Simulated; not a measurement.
# Sn6Yb3Mg6, a composed functional: a self-consistent calculation at fixed positions

Program: an electronic-structure code (development build), plane waves with its own PAW datasets. The cell is a slab in vacuum. It was generated, and needn't be a real material.

## Input

Lengths are in Å, energies in eV and positions fractional. Keys for the starting density, mixing and convergence are left out.

```yaml
crystal:
  lattice:
    - [6.81999, 0.0, 0.0]
    - [-0.008425, -4.667474, 0.0]
    - [0.0, 0.0, 19.892252]
  atoms:
    - { symbol: Sn, position: [0.24466, 0.231833, 0.032855] }
    - { symbol: Sn, position: [0.230738, 0.728632, 0.221113] }
    - { symbol: Sn, position: [0.177573, 0.19309, 0.426437] }
    - { symbol: Sn, position: [0.735698, 0.241838, 0.162424] }
    - { symbol: Sn, position: [0.673137, 0.74981, 0.348229] }
    - { symbol: Sn, position: [0.667222, 0.171218, 0.551918] }
    - { symbol: Yb, position: [0.953986, 0.704874, 0.089462] }
    - { symbol: Yb, position: [0.921513, 0.221439, 0.288136] }
    - { symbol: Yb, position: [0.908722, 0.69336, 0.476873] }
    - { symbol: Mg, position: [0.626366, 0.197262, 0.030765] }
    - { symbol: Mg, position: [0.612144, 0.704133, 0.227857] }
    - { symbol: Mg, position: [0.539616, 0.183974, 0.428486] }
    - { symbol: Mg, position: [0.33227, 0.225922, 0.167232] }
    - { symbol: Mg, position: [0.297697, 0.74308, 0.36149] }
    - { symbol: Mg, position: [0.276775, 0.184485, 0.543983] }
kpoints:
  mp_grid: { grid: [3, 4, 1], shift: [0.5, 0.0, 0.0] }
magnetization:
  spin_polarized: false
scf:
  occupations: { method: fermi_dirac }
  lower_state_search: standard
hamiltonian:
  pseudopotentials: { kind: paw }
  xc: { exchange: r2scan, correlation: pbe }
basis:
  ecutwfc: 500
```

## Result

- Free energy: -89195.6224 eV per cell, -5946.3748 eV per atom (its zero depends on the PAW datasets)
- Energy extrapolated to zero smearing: -89195.3436 eV per cell
- Valence electrons: 216
- k-points at the start of the run: 7
- Spin: not polarised

Electrons near each atom are the smooth valence density's integral over a sphere (radii in Å: Sn 1.40, Yb 1.40, Mg 1.40). The spheres may overlap, only waves up to 11 Å⁻¹ are summed, and the values aren't ionic charges.

| Atom | Electrons |
|---|---|
| Sn 1 | 12.24 |
| Sn 2 | 12.48 |
| Sn 3 | 12.64 |
| Sn 4 | 12.56 |
| Sn 5 | 12.60 |
| Sn 6 | 12.28 |
| Yb 7 | 21.96 |
| Yb 8 | 22.00 |
| Yb 9 | 21.97 |
| Mg 10 | 8.88 |
| Mg 11 | 9.24 |
| Mg 12 | 9.19 |
| Mg 13 | 9.10 |
| Mg 14 | 9.08 |
| Mg 15 | 8.99 |

Long-wave Fourier components of the smooth valence density, as its integral over the cell times exp(-iG·r), in electrons:

| h k l | d, Å | Re | Im |
|---|---|---|---|
| 0 0 1 | 19.892 | -28.0 | -110 |
| 0 0 2 | 9.946 | 26.5 | -12.8 |
| 1 0 0 | 6.820 | 21.9 | 15.7 |
| 0 0 3 | 6.631 | -19.4 | -20.8 |
| 1 0 1 | 6.451 | 9.52 | -23.4 |
| 1 0 -1 | 6.451 | -7.20 | 7.08 |
| 1 0 2 | 5.625 | 9.23 | -4.95 |
| 1 0 -2 | 5.625 | 2.24 | -0.56 |
| 0 0 4 | 4.973 | 19.3 | -15.9 |
| 1 0 3 | 4.754 | -11.3 | -18.8 |
| 1 0 -3 | 4.754 | 0.07 | 10.0 |
| 0 1 0 | 4.668 | 8.38 | -16.8 |
| 0 1 1 | 4.544 | -4.13 | -0.30 |
| 0 1 -1 | 4.544 | -13.5 | -3.52 |

This state isn't known to be the ground state.
